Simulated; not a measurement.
# W2Mn2O8, PBE: a self-consistent calculation at fixed positions

Program: an electronic-structure code (development build), plane waves with its own PAW datasets. The cell is a known structure type with other elements put in, at an estimated volume. It was generated, and needn't be a real material.

## Input

Lengths are in Å, energies in eV and positions fractional. Keys for the starting density, mixing and convergence are left out.

```yaml
crystal:
  lattice:
    - [4.87382213, 0.0, 0.0]
    - [0.0, 5.86910708, 0.0]
    - [-0.01513493, 0.0, 5.09953569]
  atoms:
    - { symbol: W, position: [0.0, 0.1808, 0.25] }
    - { symbol: W, position: [0.0, 0.8192, 0.75] }
    - { symbol: Mn, position: [0.5, 0.3215, 0.75] }
    - { symbol: Mn, position: [0.5, 0.6785, 0.25] }
    - { symbol: O, position: [0.2158, 0.1068, 0.5833] }
    - { symbol: O, position: [0.7842, 0.1068, 0.9167] }
    - { symbol: O, position: [0.7842, 0.8932, 0.4167] }
    - { symbol: O, position: [0.2158, 0.8932, 0.0833] }
    - { symbol: O, position: [0.2623, 0.385, 0.0912] }
    - { symbol: O, position: [0.7377, 0.385, 0.4088] }
    - { symbol: O, position: [0.7377, 0.615, 0.9088] }
    - { symbol: O, position: [0.2623, 0.615, 0.5912] }
kpoints:
  mp_grid: { grid: [4, 3, 4], shift: [0.5, 0.0, 0.5] }
magnetization:
  spin_polarized: true
scf:
  occupations: { method: fermi_dirac, width: 0.0881 }
hamiltonian:
  pseudopotentials: { kind: paw }
  xc: pbe
basis:
  ecutwfc: 420
```

## Result

- Free energy: -33109.2330 eV per cell, -2759.1028 eV per atom (its zero depends on the PAW datasets)
- Energy extrapolated to zero smearing: -33109.2288 eV per cell
- Valence electrons: 106
- k-points at the start of the run: 24 (the crystal's symmetry wasn't imposed)
- Spin: collinear
- Total spin moment of the cell: about 0.0 μB

Electrons near each atom are the smooth valence density's integral over a sphere (radii in Å: W 1.40, Mn 1.40, O 0.95). The spheres may overlap, only waves up to 11 Å⁻¹ are summed, and the values aren't ionic charges. The spin moments are the program's own, from other spheres that don't overlap.

| Atom | Electrons | Spin moment, μB |
|---|---|---|
| W 1 | 12.64 | -0.04 |
| W 2 | 12.64 | 0.04 |
| Mn 3 | 14.24 | -3.81 |
| Mn 4 | 14.24 | 3.81 |
| O 5 | 5.69 | -0.01 |
| O 6 | 5.69 | -0.01 |
| O 7 | 5.69 | 0.01 |
| O 8 | 5.69 | 0.01 |
| O 9 | 5.66 | -0.01 |
| O 10 | 5.66 | -0.01 |
| O 11 | 5.66 | 0.01 |
| O 12 | 5.66 | 0.01 |

Long-wave Fourier components of the smooth valence density, as its integral over the cell times exp(-iG·r), in electrons:

| h k l | d, Å | Re | Im |
|---|---|---|---|
| 0 1 0 | 5.869 | -1.25 | 0.00 |
| 1 0 0 | 4.874 | -1.55 | 0.00 |
| 0 1 1 | 3.849 | 3.82 | 0.00 |
| 0 1 -1 | 3.849 | -3.82 | 0.00 |
| 1 1 0 | 3.749 | 21.7 | 0.00 |
| 1 -1 0 | 3.749 | 21.7 | 0.00 |
| 1 1 -1 | 3.024 | 29.3 | 0.00 |
| 1 -1 -1 | 3.024 | -29.3 | 0.00 |
| 1 1 1 | 3.018 | -30.3 | 0.00 |
| 1 -1 1 | 3.018 | 30.3 | 0.00 |
| 0 2 0 | 2.935 | -15.4 | 0.00 |
| 0 0 2 | 2.550 | -15.8 | 0.00 |
| 0 2 1 | 2.543 | -7.24 | 0.00 |
| 0 2 -1 | 2.543 | 7.24 | 0.00 |

This state isn't known to be the ground state.
